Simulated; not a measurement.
# Ge2Eu2Mn2, r2SCAN: a self-consistent calculation at fixed positions

Program: an electronic-structure code (development build), plane waves with its own PAW datasets. The cell is a known structure type with other elements put in, at an estimated volume. It was generated, and needn't be a real material.

## Input

Lengths are in Å, energies in eV and positions fractional. Keys for the starting density, mixing and convergence are left out.

```yaml
crystal:
  lattice:
    - [4.39417644, 0.0, 0.0]
    - [0.0, 4.39417644, 0.0]
    - [0.0, 0.0, 7.46398228]
  atoms:
    - { symbol: Ge, position: [0.0, 0.5, 0.721] }
    - { symbol: Ge, position: [0.5, 0.0, 0.279] }
    - { symbol: Eu, position: [0.0, 0.5, 0.165] }
    - { symbol: Eu, position: [0.5, 0.0, 0.835] }
    - { symbol: Mn, position: [0.0, 0.0, 0.0] }
    - { symbol: Mn, position: [0.5, 0.5, 0.0] }
kpoints:
  mp_grid: { grid: [4, 4, 3], shift: [0.5, 0.5, 0.0] }
magnetization:
  spin_polarized: false
scf:
  occupations: { method: fermi_dirac }
  lower_state_search: standard
hamiltonian:
  pseudopotentials: { kind: paw }
  xc: r2scan
basis:
  ecutwfc: 500
```

## Result

- Free energy: -33954.6539 eV per cell, -5659.1090 eV per atom (its zero depends on the PAW datasets)
- Energy extrapolated to zero smearing: -33954.4494 eV per cell
- Valence electrons: 92
- k-points at the start of the run: 24 (the crystal's symmetry wasn't imposed)
- Spin: not polarised

Electrons near each atom are the smooth valence density's integral over a sphere (radii in Å: Ge 1.40, Eu 1.40, Mn 1.40). The spheres may overlap, only waves up to 11 Å⁻¹ are summed, and the values aren't ionic charges.

| Atom | Electrons |
|---|---|
| Ge 1 | 12.63 |
| Ge 2 | 12.63 |
| Eu 3 | 15.17 |
| Eu 4 | 15.17 |
| Mn 5 | 14.80 |
| Mn 6 | 14.80 |

Long-wave Fourier components of the smooth valence density, as its integral over the cell times exp(-iG·r), in electrons:

| h k l | d, Å | Re | Im |
|---|---|---|---|
| 0 0 1 | 7.464 | 38.9 | 0.00 |
| 0 1 1 | 3.787 | -0.01 | -1.66 |
| 0 1 -1 | 3.787 | 0.01 | 1.66 |
| 1 0 1 | 3.787 | 0.01 | 1.66 |
| 1 0 -1 | 3.787 | -0.01 | -1.66 |
| 0 0 2 | 3.732 | -7.52 | 0.00 |
| 1 1 0 | 3.107 | -17.9 | -0.03 |
| 1 -1 0 | 3.107 | -17.9 | 0.00 |
| 1 1 1 | 2.869 | 14.3 | 0.01 |
| 1 1 -1 | 2.869 | 14.3 | 0.01 |
| 1 -1 1 | 2.869 | 14.3 | 0.00 |
| 1 -1 -1 | 2.869 | 14.3 | 0.00 |
| 0 1 2 | 2.845 | 0.01 | 22.8 |
| 0 1 -2 | 2.845 | -0.01 | -22.8 |

This state isn't known to be the ground state.
